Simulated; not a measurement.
# In2, a composed functional: a self-consistent calculation at fixed positions

Program: an electronic-structure code (development build), plane waves with its own PAW datasets. The system is an isolated atom, molecule or cluster in a periodic box.

## Input

Lengths are in Å, energies in eV and positions fractional. Keys for the starting density, mixing and convergence are left out.

```yaml
crystal:
  lattice:
    - [12.65642, 0.0, 0.0]
    - [0.0, 11.301461, 0.0]
    - [0.0, 0.0, 12.314101]
  atoms:
    - { symbol: In, position: [0.57560531, 0.498160836, 0.452073398], spin: 1.0 }
    - { symbol: In, position: [0.42439469, 0.501839164, 0.547926602], spin: 1.0 }
kpoints:
  mp_grid: { grid: [1, 1, 1], shift: [0.0, 0.0, 0.0] }
magnetization:
  spin_polarized: true
scf:
  occupations: { method: fermi_dirac }
hamiltonian:
  pseudopotentials: { kind: paw }
  xc: { exchange: r2scan, correlation: pbe }
basis:
  ecutwfc: 500
```

## Result

- Free energy: -11217.7722 eV per cell, -5608.8861 eV per atom (its zero depends on the PAW datasets)
- Energy extrapolated to zero smearing: -11217.7712 eV per cell
- Valence electrons: 26
- k-points at the start of the run: 1
- Spin: collinear
- Total spin moment of the cell: about 2.0 μB

Electrons near each atom are the smooth valence density's integral over a sphere (radii in Å: In 1.40). The spheres may overlap, only waves up to 11 Å⁻¹ are summed, and the values aren't ionic charges. The spin moments are the program's own, from other spheres that don't overlap.

| Atom | Electrons | Spin moment, μB |
|---|---|---|
| In 1 | 11.54 | 0.07 |
| In 2 | 11.54 | 0.07 |

Long-wave Fourier components of the smooth valence density, as its integral over the cell times exp(-iG·r), in electrons:

| h k l | d, Å | Re | Im |
|---|---|---|---|
| 1 0 0 | 12.656 | -22.3 | 0.00 |
| 0 0 1 | 12.314 | -23.8 | 0.00 |
| 0 1 0 | 11.302 | -24.7 | 0.00 |
| 1 0 1 | 8.826 | 23.6 | 0.00 |
| 1 0 -1 | 8.826 | 17.3 | 0.00 |
| 1 1 0 | 8.430 | 21.4 | 0.00 |
| 1 -1 0 | 8.430 | 21.1 | 0.00 |
| 0 1 1 | 8.326 | 22.6 | 0.00 |
| 0 1 -1 | 8.326 | 22.8 | 0.00 |
| 1 1 1 | 6.956 | -22.6 | 0.00 |
| 1 1 -1 | 6.956 | -16.7 | 0.00 |
| 1 -1 1 | 6.956 | -22.5 | 0.00 |
| 1 -1 -1 | 6.956 | -16.3 | 0.00 |
| 2 0 0 | 6.328 | 13.2 | 0.00 |

This state isn't known to be the ground state.
